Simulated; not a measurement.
# Sn2As2, PBE: a self-consistent calculation at fixed positions

Program: an electronic-structure code (development build), plane waves with its own PAW datasets. The cell is a slab in vacuum. It was generated, and needn't be a real material.

## Input

Lengths are in Å, energies in eV and positions fractional. Keys for the starting density, mixing and convergence are left out.

```yaml
crystal:
  lattice:
    - [4.028451, 0.0, 0.0]
    - [2.190402, 3.513242, 0.0]
    - [0.0, 0.0, 21.71509049]
  atoms:
    - { symbol: Sn, position: [0.140058, 0.308763, 0.45006366] }
    - { symbol: Sn, position: [0.441861, 0.680533, 0.60856714] }
    - { symbol: As, position: [0.643635, 0.571759, 0.39143286] }
    - { symbol: As, position: [0.885902, 0.951345, 0.54533021] }
kpoints:
  mp_grid: { grid: [5, 5, 1], shift: [0.5, 0.5, 0.0] }
magnetization:
  spin_polarized: false
scf:
  occupations: { method: fermi_dirac }
  lower_state_search: "off"
hamiltonian:
  pseudopotentials: { kind: paw }
  xc: pbe
efield:
  axis: 3
  dipole_correction: true
  amplitude: 0.009
basis:
  ecutwfc: 420
```

## Result

- Free energy: -21757.5324 eV per cell, -5439.3831 eV per atom (its zero depends on the PAW datasets)
- Energy extrapolated to zero smearing: -21757.4933 eV per cell
- Valence electrons: 58
- k-points at the start of the run: 13
- Spin: not polarised

Electrons near each atom are the smooth valence density's integral over a sphere (radii in Å: Sn 1.40, As 1.40). The spheres may overlap, only waves up to 11 Å⁻¹ are summed, and the values aren't ionic charges.

| Atom | Electrons |
|---|---|
| Sn 1 | 12.46 |
| Sn 2 | 12.26 |
| As 3 | 14.26 |
| As 4 | 14.15 |

Long-wave Fourier components of the smooth valence density, as its integral over the cell times exp(-iG·r), in electrons:

| h k l | d, Å | Re | Im |
|---|---|---|---|
| 0 0 1 | 21.715 | -49.7 | -0.76 |
| 0 0 2 | 10.857 | 28.6 | 1.16 |
| 0 0 3 | 7.238 | -4.37 | -0.84 |
| 0 0 4 | 5.429 | -13.4 | -0.32 |
| 0 0 5 | 4.343 | 19.9 | 2.05 |
| 0 0 6 | 3.619 | -16.4 | -3.69 |
| 1 1 0 | 3.570 | 6.11 | -10.8 |
| 1 1 1 | 3.522 | -10.5 | 14.0 |
| 1 1 -1 | 3.522 | 2.05 | 0.07 |
| 0 1 0 | 3.513 | -6.61 | 7.95 |
| 0 1 1 | 3.468 | -2.01 | 2.49 |
| 0 1 -1 | 3.468 | 9.47 | -13.0 |
| 1 0 0 | 3.418 | -1.24 | 5.66 |
| 1 1 2 | 3.391 | 10.6 | -9.97 |

This state isn't known to be the ground state.
